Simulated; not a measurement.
# ReBa2O6Ca, PBE: a self-consistent calculation at fixed positions

Program: an electronic-structure code (development build), plane waves with its own PAW datasets. The cell is strained, with displaced atoms. It was generated, and needn't be a real material.

## Input

Lengths are in Å, energies in eV and positions fractional. Keys for the starting density, mixing and convergence are left out.

```yaml
crystal:
  lattice:
    - [0.04144, 5.785592, -0.15232]
    - [5.87759, 0.04144, -0.095974]
    - [3.027677, 3.021696, -4.36103]
  atoms:
    - { symbol: Re, position: [0.939182, 0.014814, 0.022162] }
    - { symbol: Ba, position: [0.719103, 0.217504, 0.556008] }
    - { symbol: Ba, position: [0.238566, 0.734229, 0.542634] }
    - { symbol: O, position: [0.261344, 0.22293, 0.986313] }
    - { symbol: O, position: [0.232666, 0.717469, 0.965521] }
    - { symbol: O, position: [0.73671, 0.773651, 0.022075] }
    - { symbol: O, position: [0.779095, 0.270178, 0.993155] }
    - { symbol: O, position: [0.220328, 0.221004, 0.537554] }
    - { symbol: O, position: [0.787098, 0.802539, 0.425863] }
    - { symbol: Ca, position: [0.514263, 0.448028, 0.040875] }
kpoints:
  mp_grid: { grid: [4, 4, 4], shift: [0.5, 0.0, 0.5] }
magnetization:
  spin_polarized: false
scf:
  occupations: { method: fermi_dirac }
  lower_state_search: "off"
hamiltonian:
  pseudopotentials: { kind: paw }
  xc: pbe
basis:
  ecutwfc: 420
```

## Result

- Free energy: -27995.0780 eV per cell, -2799.5078 eV per atom (its zero depends on the PAW datasets)
- Energy extrapolated to zero smearing: -27994.9927 eV per cell
- Valence electrons: 81
- k-points at the start of the run: 32
- Spin: not polarised

Electrons near each atom are the smooth valence density's integral over a sphere (radii in Å: Re 1.40, Ba 1.40, O 0.95, Ca 1.40). The spheres may overlap, only waves up to 11 Å⁻¹ are summed, and the values aren't ionic charges.

| Atom | Electrons |
|---|---|
| Re 1 | 14.99 |
| Ba 2 | 7.40 |
| Ba 3 | 7.44 |
| O 4 | 5.64 |
| O 5 | 5.58 |
| O 6 | 5.75 |
| O 7 | 5.99 |
| O 8 | 5.67 |
| O 9 | 5.80 |
| Ca 10 | 9.39 |

Long-wave Fourier components of the smooth valence density, as the integral over the cell of the density times exp(-iG·r), in electrons:

| h k l | d, Å | Re | Im |
|---|---|---|---|
| 0 1 1 | 4.899 | 4.50 | -3.36 |
| 1 0 1 | 4.891 | 8.48 | 5.50 |
| 0 1 0 | 4.755 | 7.25 | -3.59 |
| 1 0 0 | 4.662 | 5.00 | 4.14 |
| 0 0 1 | 4.231 | 18.0 | 0.09 |
| 1 1 1 | 4.147 | 16.2 | 3.32 |
| 1 -1 0 | 4.094 | 15.0 | 3.40 |
| 1 1 2 | 3.054 | 10.8 | -2.58 |
| 1 -1 1 | 2.963 | 10.0 | -5.21 |
| 0 2 1 | 2.938 | 11.9 | -2.37 |
| 1 -1 -1 | 2.921 | 9.29 | 8.02 |
| 2 0 1 | 2.890 | 9.31 | 2.18 |
| 1 1 0 | 2.877 | 10.6 | 5.88 |
| 1 0 2 | 2.588 | 2.66 | 3.20 |

This state isn't known to be the ground state.
